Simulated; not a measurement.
# Zn2Ca4N4, PBE: a self-consistent calculation at fixed positions

Program: an electronic-structure code (development build), plane waves with its own PAW datasets. The cell is strained, with displaced atoms. It was generated, and needn't be a real material.

## Input

Lengths are in Å, energies in eV and positions fractional. Keys for the starting density, mixing and convergence are left out.

```yaml
crystal:
  lattice:
    - [-0.002912, 7.176811, 0.01345]
    - [3.575698, -0.001456, -0.011223]
    - [1.806944, 1.781597, -6.353214]
  atoms:
    - { symbol: Zn, position: [0.993787, 0.997242, 0.978455] }
    - { symbol: Zn, position: [0.495636, 0.009162, 0.994038] }
    - { symbol: Ca, position: [0.170701, 0.324306, 0.319987] }
    - { symbol: Ca, position: [0.673737, 0.326592, 0.336952] }
    - { symbol: Ca, position: [0.325068, 0.630249, 0.678538] }
    - { symbol: Ca, position: [0.816246, 0.65493, 0.673507] }
    - { symbol: "N", position: [0.064821, 0.144411, 0.705225] }
    - { symbol: "N", position: [0.577113, 0.135197, 0.708477] }
    - { symbol: "N", position: [0.435534, 0.853654, 0.320615] }
    - { symbol: "N", position: [0.910537, 0.913315, 0.29638] }
kpoints:
  mp_grid: { grid: [3, 5, 3], shift: [0.0, 0.0, 0.0] }
magnetization:
  spin_polarized: false
scf:
  occupations: { method: fermi_dirac }
  lower_state_search: "off"
hamiltonian:
  pseudopotentials: { kind: paw }
  xc: pbe
basis:
  ecutwfc: 420
```

## Result

- Free energy: -15447.5528 eV per cell, -1544.7553 eV per atom (its zero depends on the PAW datasets)
- Energy extrapolated to zero smearing: -15447.5464 eV per cell
- Valence electrons: 84
- k-points at the start of the run: 23
- Spin: not polarised

Electrons near each atom are the smooth valence density's integral over a sphere (radii in Å: Zn 1.40, Ca 1.40, N 1.02). The spheres may overlap, only waves up to 11 Å⁻¹ are summed, and the values aren't ionic charges.

| Atom | Electrons |
|---|---|
| Zn 1 | 11.91 |
| Zn 2 | 11.68 |
| Ca 3 | 8.55 |
| Ca 4 | 8.69 |
| Ca 5 | 8.63 |
| Ca 6 | 8.64 |
| N 7 | 4.87 |
| N 8 | 4.84 |
| N 9 | 4.70 |
| N 10 | 4.73 |

Long-wave Fourier components of the smooth valence density, as the integral over the cell of the density times exp(-iG·r), in electrons:

| h k l | d, Å | Re | Im |
|---|---|---|---|
| 1 0 0 | 6.913 | -0.48 | 1.44 |
| 0 0 1 | 6.351 | -0.12 | 2.37 |
| 1 0 1 | 5.465 | 0.90 | -0.30 |
| 1 0 -1 | 4.154 | 0.76 | -1.25 |
| 2 0 0 | 3.457 | 12.4 | 0.81 |
| 2 0 1 | 3.450 | 15.7 | 2.46 |
| 0 1 1 | 3.447 | 12.8 | -0.73 |
| 0 1 0 | 3.436 | 15.2 | -2.65 |
| 1 0 2 | 3.234 | -1.36 | 0.60 |
| 1 1 1 | 3.176 | -1.46 | 1.61 |
| 0 0 2 | 3.175 | -8.86 | 4.44 |
| 1 -1 0 | 3.174 | 1.38 | 2.30 |
| 1 -1 -1 | 3.002 | -0.91 | -1.85 |
| 1 1 0 | 2.989 | 0.68 | 0.84 |

This state isn't known to be the ground state.
